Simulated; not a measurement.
# Ag2Sn2Dy2, PBE: a self-consistent calculation at fixed positions

Program: an electronic-structure code (development build), plane waves with its own PAW datasets. The cell matches entry 7209333 of the Crystallography Open Database, at 1.049 times its volume per atom.

## Input

Lengths are in Å, energies in eV and positions fractional. Keys for the starting density, mixing and convergence are left out.

```yaml
crystal:
  lattice:
    - [4.758716, 0.0, 0.0]
    - [-2.379358, 4.121172, 0.0]
    - [0.0, 0.0, 7.46274]
  atoms:
    - { symbol: Ag, position: [0.6667, 0.3333, 0.30797] }
    - { symbol: Ag, position: [0.3334, 0.6667, 0.80797] }
    - { symbol: Sn, position: [0.6667, 0.3333, 0.72] }
    - { symbol: Sn, position: [0.3334, 0.6667, 0.22] }
    - { symbol: Dy, position: [0.0, 0.0, 0.0] }
    - { symbol: Dy, position: [0.0, 0.0, 0.5] }
kpoints:
  mp_grid: { grid: [5, 5, 3], shift: [0.0, 0.0, 0.0] }
magnetization:
  spin_polarized: false
scf:
  occupations: { method: fermi_dirac }
  lower_state_search: "off"
hamiltonian:
  pseudopotentials: { kind: paw }
  xc: pbe
basis:
  ecutwfc: 420
```

## Result

- Free energy: -48436.5519 eV per cell, -8072.7586 eV per atom (its zero depends on the PAW datasets)
- Energy extrapolated to zero smearing: -48435.7436 eV per cell
- Valence electrons: 106
- k-points at the start of the run: 24
- Spin: not polarised

Electrons near each atom are the smooth valence density's integral over a sphere (radii in Å: Ag 1.40, Sn 1.40, Dy 1.40). The spheres may overlap, only waves up to 11 Å⁻¹ are summed, and the values aren't ionic charges.

| Atom | Electrons |
|---|---|
| Ag 1 | 18.16 |
| Ag 2 | 18.16 |
| Sn 3 | 12.35 |
| Sn 4 | 12.35 |
| Dy 5 | 17.87 |
| Dy 6 | 17.87 |

Long-wave Fourier components of the smooth valence density, as its integral over the cell times exp(-iG·r), in electrons:

| h k l | d, Å | Re | Im |
|---|---|---|---|
| 0 1 0 | 4.121 | 4.99 | 0.00 |
| 1 0 0 | 4.121 | 4.98 | 0.01 |
| 1 -1 0 | 4.121 | 4.98 | 0.01 |
| 0 0 2 | 3.731 | -10.5 | 12.1 |
| 0 1 1 | 3.608 | -6.91 | 11.8 |
| 0 1 -1 | 3.608 | 6.91 | 11.8 |
| 1 0 1 | 3.608 | 6.91 | -11.8 |
| 1 0 -1 | 3.608 | -6.92 | -11.8 |
| 1 -1 1 | 3.608 | -6.91 | 11.8 |
| 1 -1 -1 | 3.608 | 6.92 | 11.8 |
| 0 1 2 | 2.766 | 39.7 | -5.07 |
| 0 1 -2 | 2.766 | 39.7 | 5.07 |
| 1 0 2 | 2.766 | 39.7 | -5.08 |
| 1 0 -2 | 2.766 | 39.7 | 5.07 |

This state isn't known to be the ground state.
